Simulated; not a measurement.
# Se2AsRb, HSE06: a self-consistent calculation at fixed positions

Program: an electronic-structure code (development build), plane waves with its own PAW datasets. The cell is a known structure type with other elements put in, at an estimated volume. It was generated, and needn't be a real material.

## Input

Lengths are in Å, energies in eV and positions fractional. Keys for the starting density, mixing and convergence are left out.

```yaml
crystal:
  lattice:
    - [4.245595, 0.0, 0.0]
    - [-2.122797, 3.676794, 0.0]
    - [-2.122797, 1.225598, 7.691507]
  atoms:
    - { symbol: Se, position: [0.23421, 0.76579, 0.70263] }
    - { symbol: Se, position: [0.76579, 0.23421, 0.29737] }
    - { symbol: As, position: [0.5, 0.5, 0.5] }
    - { symbol: Rb, position: [0.0, 0.0, 0.0] }
kpoints:
  mp_grid: { grid: [3, 3, 1], shift: [0, 0, 0] }
magnetization:
  spin_polarized: false
scf:
  occupations: { method: gaussian, width: 0.0694 }
hamiltonian:
  pseudopotentials: { kind: paw }
  xc: hse06
basis:
  ecutwfc: 420
```

## Result

The hybrid ran on the mesh above. Its free energy and density were then corrected to a 5×5×3 mesh, by adding the change that a PBE run showed between the two meshes.

- Free energy: -19069.6980 eV per cell, -4767.4245 eV per atom (its zero depends on the PAW datasets)
- Valence electrons: 56
- k-points at the start of the run: 4
- Spin: not polarised

Electrons near each atom are the smooth valence density's integral over a sphere (radii in Å: Se 1.40, As 1.40, Rb 1.40). The spheres may overlap, only waves up to 11 Å⁻¹ are summed, and the values aren't ionic charges.

| Atom | Electrons |
|---|---|
| Se 1 | 14.87 |
| Se 2 | 14.87 |
| As 3 | 13.36 |
| Rb 4 | 7.48 |

Long-wave Fourier components of the smooth valence density, as the integral over the cell of the density times exp(-iG·r), in electrons:

| h k l | d, Å | Re | Im |
|---|---|---|---|
| 0 0 1 | 7.691 | -14.9 | 0.00 |
| 0 0 2 | 3.846 | -4.07 | 0.00 |
| 1 -1 -1 | 3.631 | -3.43 | 0.00 |
| 0 1 0 | 3.631 | -3.44 | 0.00 |
| 1 0 0 | 3.631 | -3.44 | 0.00 |
| 1 0 -1 | 3.503 | -7.64 | 0.00 |
| 1 -1 0 | 3.503 | -7.65 | 0.00 |
| 0 1 1 | 3.503 | -7.64 | 0.00 |
| 0 1 -1 | 3.100 | 34.9 | 0.00 |
| 1 0 1 | 3.100 | 34.9 | 0.00 |
| 1 -1 -2 | 3.100 | 34.9 | 0.00 |
| 1 0 -2 | 2.876 | 4.35 | 0.00 |
| 1 -1 1 | 2.876 | 4.35 | 0.00 |
| 0 1 2 | 2.876 | 4.35 | 0.00 |

This state isn't known to be the ground state.
